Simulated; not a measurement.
# ZrF8B2, r2SCAN: a self-consistent calculation at fixed positions

Program: an electronic-structure code (development build), plane waves with its own PAW datasets. The cell is disordered. It was generated, and needn't be a real material.

## Input

Lengths are in Å, energies in eV and positions fractional. Keys for the starting density, mixing and convergence are left out.

```yaml
crystal:
  lattice:
    - [5.291531, 0.276707, -0.369219]
    - [-0.366036, 5.546099, 1.233613]
    - [-0.588724, 0.072796, 4.637935]
  atoms:
    - { symbol: Zr, position: [0.078276, 0.290758, 0.827516] }
    - { symbol: F, position: [0.580475, 0.162641, 0.854313] }
    - { symbol: F, position: [0.941492, 0.750429, 0.904903] }
    - { symbol: F, position: [0.585098, 0.852403, 0.759777] }
    - { symbol: F, position: [0.924286, 0.874002, 0.25287] }
    - { symbol: F, position: [0.231588, 0.898026, 0.54459] }
    - { symbol: F, position: [0.553016, 0.884307, 0.16219] }
    - { symbol: F, position: [0.788979, 0.408588, 0.230617] }
    - { symbol: F, position: [0.572637, 0.505855, 0.840344] }
    - { symbol: B, position: [0.392733, 0.562371, 0.374123] }
    - { symbol: B, position: [0.504975, 0.161791, 0.388159] }
kpoints:
  mp_grid: { grid: [4, 3, 4], shift: [0.5, 0.0, 0.5] }
magnetization:
  spin_polarized: false
scf:
  occupations: { method: fermi_dirac }
  lower_state_search: "off"
hamiltonian:
  pseudopotentials: { kind: paw }
  xc: r2scan
basis:
  ecutwfc: 500
```

## Result

- Free energy: -10961.0657 eV per cell, -996.4605 eV per atom (its zero depends on the PAW datasets)
- Energy extrapolated to zero smearing: -10960.9712 eV per cell
- Valence electrons: 74
- k-points at the start of the run: 24
- Spin: not polarised

Electrons near each atom are the smooth valence density's integral over a sphere (radii in Å: Zr 1.40, F 0.96, B 1.15). The spheres may overlap, only waves up to 11 Å⁻¹ are summed, and the values aren't ionic charges.

| Atom | Electrons |
|---|---|
| Zr 1 | 9.19 |
| F 2 | 6.63 |
| F 3 | 6.55 |
| F 4 | 6.54 |
| F 5 | 6.52 |
| F 6 | 6.54 |
| F 7 | 6.57 |
| F 8 | 6.60 |
| F 9 | 6.59 |
| B 10 | 1.83 |
| B 11 | 1.89 |

Long-wave Fourier components of the smooth valence density, as its integral over the cell times exp(-iG·r), in electrons:

| h k l | d, Å | Re | Im |
|---|---|---|---|
| 0 1 0 | 5.529 | 6.83 | 6.23 |
| 1 0 0 | 5.210 | -4.94 | 11.1 |
| 0 0 1 | 4.456 | 11.7 | 8.27 |
| 0 1 1 | 3.959 | 0.23 | -4.06 |
| 1 1 0 | 3.828 | -4.48 | -3.33 |
| 1 0 -1 | 3.763 | -5.76 | 16.8 |
| 1 -1 0 | 3.757 | -1.18 | -4.26 |
| 1 -1 -1 | 3.423 | 6.78 | 0.07 |
| 0 1 -1 | 3.126 | -7.83 | -0.25 |
| 1 0 1 | 3.104 | 3.68 | 5.17 |
| 1 1 1 | 2.937 | -6.49 | 1.15 |
| 1 1 -1 | 2.871 | -8.04 | 8.74 |
| 0 2 0 | 2.764 | -4.14 | 21.4 |
| 0 2 1 | 2.647 | 2.57 | -10.2 |

This state isn't known to be the ground state.
